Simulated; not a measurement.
# Sn8P8, PBE: a self-consistent calculation at fixed positions

Program: an electronic-structure code (development build), plane waves with its own PAW datasets. The cell is strained, with displaced atoms. It was generated, and needn't be a real material.

## Input

Lengths are in Å, energies in eV and positions fractional. Keys for the starting density, mixing and convergence are left out.

```yaml
crystal:
  lattice:
    - [0.017612, 7.737172, -0.009534]
    - [5.750604, -1.924794, 2.964837]
    - [3.878554, 3.884812, -5.993427]
  atoms:
    - { symbol: Sn, position: [0.000467, 0.997472, 0.002304] }
    - { symbol: Sn, position: [0.008483, 0.000184, 0.501247] }
    - { symbol: Sn, position: [0.000873, 0.491848, 0.748709] }
    - { symbol: Sn, position: [0.00438, 0.493433, 0.251667] }
    - { symbol: Sn, position: [0.502087, 0.000516, 0.996146] }
    - { symbol: Sn, position: [0.503148, 0.000744, 0.496964] }
    - { symbol: Sn, position: [0.492203, 0.492181, 0.749945] }
    - { symbol: Sn, position: [0.500108, 0.502193, 0.243252] }
    - { symbol: P, position: [0.21874, 0.212905, 0.672394] }
    - { symbol: P, position: [0.221937, 0.205321, 0.168088] }
    - { symbol: P, position: [0.21828, 0.705933, 0.91523] }
    - { symbol: P, position: [0.210236, 0.702236, 0.438593] }
    - { symbol: P, position: [0.709998, 0.218063, 0.672787] }
    - { symbol: P, position: [0.71197, 0.210934, 0.171967] }
    - { symbol: P, position: [0.715671, 0.719095, 0.936199] }
    - { symbol: P, position: [0.716549, 0.711128, 0.424425] }
kpoints:
  mp_grid: { grid: [3, 3, 3], shift: [0.0, 0.5, 0.5] }
magnetization:
  spin_polarized: false
scf:
  occupations: { method: fermi_dirac }
  lower_state_search: "off"
hamiltonian:
  pseudopotentials: { kind: paw }
  xc: pbe
basis:
  ecutwfc: 420
```

## Result

- Free energy: -54239.1590 eV per cell, -3389.9474 eV per atom (its zero depends on the PAW datasets)
- Energy extrapolated to zero smearing: -54239.0805 eV per cell
- Valence electrons: 152
- k-points at the start of the run: 14
- Spin: not polarised

Electrons near each atom are the smooth valence density's integral over a sphere (radii in Å: Sn 1.40, P 1.39). The spheres may overlap, only waves up to 11 Å⁻¹ are summed, and the values aren't ionic charges.

| Atom | Electrons |
|---|---|
| Sn 1 | 12.21 |
| Sn 2 | 12.19 |
| Sn 3 | 12.26 |
| Sn 4 | 12.18 |
| Sn 5 | 12.23 |
| Sn 6 | 12.22 |
| Sn 7 | 12.23 |
| Sn 8 | 12.25 |
| P 9 | 4.51 |
| P 10 | 4.49 |
| P 11 | 4.46 |
| P 12 | 4.52 |
| P 13 | 4.47 |
| P 14 | 4.47 |
| P 15 | 4.49 |
| P 16 | 4.43 |

Long-wave Fourier components of the smooth valence density, as its integral over the cell times exp(-iG·r), in electrons:

| h k l | d, Å | Re | Im |
|---|---|---|---|
| 0 0 1 | 7.096 | 0.27 | 0.33 |
| 1 0 1 | 6.661 | 0.19 | 0.77 |
| 1 0 0 | 6.487 | -0.38 | -1.32 |
| 0 1 0 | 6.441 | -0.19 | -1.51 |
| 1 -1 0 | 5.442 | 0.02 | 0.80 |
| 1 -1 1 | 5.210 | 1.19 | -0.25 |
| 0 1 1 | 5.021 | 0.86 | -0.14 |
| 0 1 -1 | 4.552 | -0.51 | 0.33 |
| 1 1 1 | 4.209 | -0.65 | 0.75 |
| 1 0 2 | 4.048 | 0.13 | 0.62 |
| 1 1 0 | 4.017 | -0.33 | 0.76 |
| 1 0 -1 | 3.931 | -1.63 | 0.64 |
| 1 -1 -1 | 3.768 | 0.77 | 1.02 |
| 2 0 1 | 3.708 | -1.05 | 1.14 |

This state isn't known to be the ground state.
